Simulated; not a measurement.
# I5Cs2Te, r2SCAN: a self-consistent calculation at fixed positions

Program: an electronic-structure code (development build), plane waves with its own PAW datasets. The cell is a crystal's, with a point defect. It was generated, and needn't be a real material.

## Input

Lengths are in Å, energies in eV and positions fractional. Keys for the starting density, mixing and convergence are left out.

```yaml
crystal:
  lattice:
    - [0.066943, 5.787433, 5.804748]
    - [5.968841, -0.007764, 5.879456]
    - [5.925814, 5.819113, 0.035263]
  atoms:
    - { symbol: I, position: [0.74562, 0.236938, 0.287262] }
    - { symbol: I, position: [0.287094, 0.763347, 0.695619] }
    - { symbol: I, position: [0.75815, 0.250941, 0.769715] }
    - { symbol: I, position: [0.263395, 0.247341, 0.717427] }
    - { symbol: I, position: [0.735638, 0.731367, 0.27855] }
    - { symbol: Cs, position: [0.257971, 0.250633, 0.223542] }
    - { symbol: Cs, position: [0.798452, 0.719284, 0.737653] }
    - { symbol: Te, position: [0.040758, 0.013899, 0.993667] }
kpoints:
  mp_grid: { grid: [3, 3, 3], shift: [0.5, 0.0, 0.0] }
magnetization:
  spin_polarized: false
scf:
  occupations: { method: fermi_dirac }
  lower_state_search: "off"
hamiltonian:
  pseudopotentials: { kind: paw }
  xc: r2scan
basis:
  ecutwfc: 500
```

## Result

- Free energy: -56013.3414 eV per cell, -7001.6677 eV per atom (its zero depends on the PAW datasets)
- Energy extrapolated to zero smearing: -56013.2754 eV per cell
- Valence electrons: 119
- k-points at the start of the run: 14
- Spin: not polarised

Electrons near each atom are the smooth valence density's integral over a sphere (radii in Å: I 1.40, Cs 1.40, Te 1.40). The spheres may overlap, only waves up to 11 Å⁻¹ are summed, and the values aren't ionic charges.

| Atom | Electrons |
|---|---|
| I 1 | 15.05 |
| I 2 | 15.05 |
| I 3 | 15.06 |
| I 4 | 15.10 |
| I 5 | 15.06 |
| Cs 6 | 6.67 |
| Cs 7 | 6.67 |
| Te 8 | 13.87 |

Long-wave Fourier components of the smooth valence density, as its integral over the cell times exp(-iG·r), in electrons:

| h k l | d, Å | Re | Im |
|---|---|---|---|
| 0 1 0 | 6.801 | 13.5 | -16.5 |
| 1 1 1 | 6.788 | 14.5 | 11.3 |
| 0 0 1 | 6.735 | 2.08 | 15.1 |
| 1 0 0 | 6.686 | 9.47 | 11.9 |
| 0 1 1 | 5.913 | 15.6 | -4.55 |
| 1 1 0 | 5.824 | 14.0 | -9.29 |
| 1 0 1 | 5.807 | 44.0 | -0.61 |
| 1 2 1 | 4.189 | -17.7 | -8.02 |
| 1 1 2 | 4.152 | 9.21 | 4.55 |
| 1 -1 0 | 4.135 | 7.75 | -2.96 |
| 0 1 -1 | 4.126 | 7.32 | -5.83 |
| 1 0 -1 | 4.111 | -14.5 | -1.47 |
| 2 1 1 | 4.098 | 6.44 | -10.5 |
| 1 2 2 | 3.575 | 24.4 | 8.10 |

This state isn't known to be the ground state.
